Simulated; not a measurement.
# In2O6B2, r2SCAN: a self-consistent calculation at fixed positions

Program: an electronic-structure code (development build), plane waves with its own PAW datasets. The cell is strained, with displaced atoms. It was generated, and needn't be a real material.

## Input

Lengths are in Å, energies in eV and positions fractional. Keys for the starting density, mixing and convergence are left out.

```yaml
crystal:
  lattice:
    - [2.640382, 4.215063, 0.011134]
    - [-2.369175, 4.058481, 0.01757]
    - [-2.466446, 1.318317, 5.172649]
  atoms:
    - { symbol: In, position: [0.999547, 0.984254, 0.00982] }
    - { symbol: In, position: [0.490352, 0.990544, 0.52573] }
    - { symbol: O, position: [0.951703, 0.791544, 0.738964] }
    - { symbol: O, position: [0.247024, 0.218192, 0.749663] }
    - { symbol: O, position: [0.524934, 0.506252, 0.754859] }
    - { symbol: O, position: [0.016945, 0.249565, 0.230338] }
    - { symbol: O, position: [0.752386, 0.802938, 0.248671] }
    - { symbol: O, position: [0.45627, 0.476957, 0.2605] }
    - { symbol: B, position: [0.248926, 0.506674, 0.737609] }
    - { symbol: B, position: [0.768613, 0.48838, 0.241543] }
kpoints:
  mp_grid: { grid: [4, 5, 4], shift: [0.5, 0.5, 0.5] }
magnetization:
  spin_polarized: false
scf:
  occupations: { method: fermi_dirac }
  lower_state_search: "off"
hamiltonian:
  pseudopotentials: { kind: paw }
  xc: r2scan
basis:
  ecutwfc: 500
```

## Result

- Free energy: -14954.0821 eV per cell, -1495.4082 eV per atom (its zero depends on the PAW datasets)
- Energy extrapolated to zero smearing: -14954.0821 eV per cell
- Valence electrons: 68
- k-points at the start of the run: 40
- Spin: not polarised

Electrons near each atom are the smooth valence density's integral over a sphere (radii in Å: In 1.40, O 0.95, B 1.15). The spheres may overlap, only waves up to 11 Å⁻¹ are summed, and the values aren't ionic charges.

| Atom | Electrons |
|---|---|
| In 1 | 11.48 |
| In 2 | 11.62 |
| O 3 | 5.86 |
| O 4 | 5.97 |
| O 5 | 5.94 |
| O 6 | 6.02 |
| O 7 | 5.85 |
| O 8 | 5.77 |
| B 9 | 5.18 |
| B 10 | 4.94 |

Long-wave Fourier components of the smooth valence density, as the integral over the cell of the density times exp(-iG·r), in electrons:

| h k l | d, Å | Re | Im |
|---|---|---|---|
| 0 0 1 | 5.165 | 0.20 | 1.02 |
| 1 0 0 | 4.239 | 0.38 | -0.13 |
| 0 1 1 | 4.026 | -1.12 | 1.00 |
| 1 1 0 | 3.984 | -0.89 | 1.67 |
| 1 0 -1 | 3.828 | 8.86 | 3.15 |
| 0 1 0 | 3.657 | 8.20 | 0.43 |
| 1 1 1 | 3.655 | 9.93 | -0.72 |
| 1 0 1 | 2.910 | 22.3 | -1.46 |
| 0 1 2 | 2.844 | 20.9 | -2.09 |
| 1 1 -1 | 2.816 | 19.2 | 1.57 |
| 0 0 2 | 2.582 | -13.3 | -4.03 |
| 1 0 -2 | 2.533 | 0.07 | 0.35 |
| 1 -1 -1 | 2.501 | 3.75 | -0.67 |
| 1 1 2 | 2.487 | 0.31 | 0.70 |

This state isn't known to be the ground state.
